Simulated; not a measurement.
# Cu5Sr, PBE: a self-consistent calculation at fixed positions

Program: an electronic-structure code (development build), plane waves with its own PAW datasets. The cell is strained, with displaced atoms. It was generated, and needn't be a real material.

## Input

Lengths are in Å, energies in eV and positions fractional. Keys for the starting density, mixing and convergence are left out.

```yaml
crystal:
  lattice:
    - [5.270822, 0.081044, 0.115605]
    - [-2.565225, 4.489418, -0.059304]
    - [0.08917, -0.001337, 4.080154]
  atoms:
    - { symbol: Cu, position: [0.330542, 0.681363, 0.989187] }
    - { symbol: Cu, position: [0.676205, 0.343713, 0.975014] }
    - { symbol: Sr, position: [0.974096, 0.947488, 0.988933] }
    - { symbol: Cu, position: [0.468994, 0.00282, 0.540636] }
    - { symbol: Cu, position: [0.553555, 0.557602, 0.46707] }
    - { symbol: Cu, position: [0.047439, 0.546221, 0.530711] }
kpoints:
  mp_grid: { grid: [4, 4, 5], shift: [0.5, 0.0, 0.5] }
magnetization:
  spin_polarized: false
scf:
  occupations: { method: fermi_dirac }
  lower_state_search: "off"
hamiltonian:
  pseudopotentials: { kind: paw }
  xc: pbe
basis:
  ecutwfc: 420
```

## Result

- Free energy: -36669.6750 eV per cell, -6111.6125 eV per atom (its zero depends on the PAW datasets)
- Energy extrapolated to zero smearing: -36669.6474 eV per cell
- Valence electrons: 105
- k-points at the start of the run: 40
- Spin: not polarised

Electrons near each atom are the smooth valence density's integral over a sphere (radii in Å: Cu 1.40, Sr 1.40). The spheres may overlap, only waves up to 11 Å⁻¹ are summed, and the values aren't ionic charges.

| Atom | Electrons |
|---|---|
| Cu 1 | 18.71 |
| Cu 2 | 18.59 |
| Sr 3 | 8.16 |
| Cu 4 | 18.67 |
| Cu 5 | 18.63 |
| Cu 6 | 18.68 |

Long-wave Fourier components of the smooth valence density, as the integral over the cell of the density times exp(-iG·r), in electrons:

| h k l | d, Å | Re | Im |
|---|---|---|---|
| 1 0 0 | 4.614 | -25.2 | -1.19 |
| 0 1 0 | 4.528 | -24.9 | 14.0 |
| 1 -1 0 | 4.492 | -27.9 | -5.18 |
| 0 0 1 | 4.077 | -9.04 | 8.01 |
| 1 0 1 | 3.114 | 6.25 | 3.92 |
| 1 -1 1 | 3.078 | 4.87 | -9.99 |
| 0 1 -1 | 3.033 | 2.09 | -8.66 |
| 0 1 1 | 3.027 | 4.52 | -3.76 |
| 1 0 -1 | 3.000 | 3.41 | 2.41 |
| 1 -1 -1 | 2.963 | 0.55 | 11.7 |
| 1 1 0 | 2.655 | 16.3 | -4.53 |
| 2 -1 0 | 2.633 | 17.5 | 14.6 |
| 1 -2 0 | 2.585 | 17.3 | -2.48 |
| 2 0 0 | 2.307 | 20.6 | -8.53 |

This state isn't known to be the ground state.
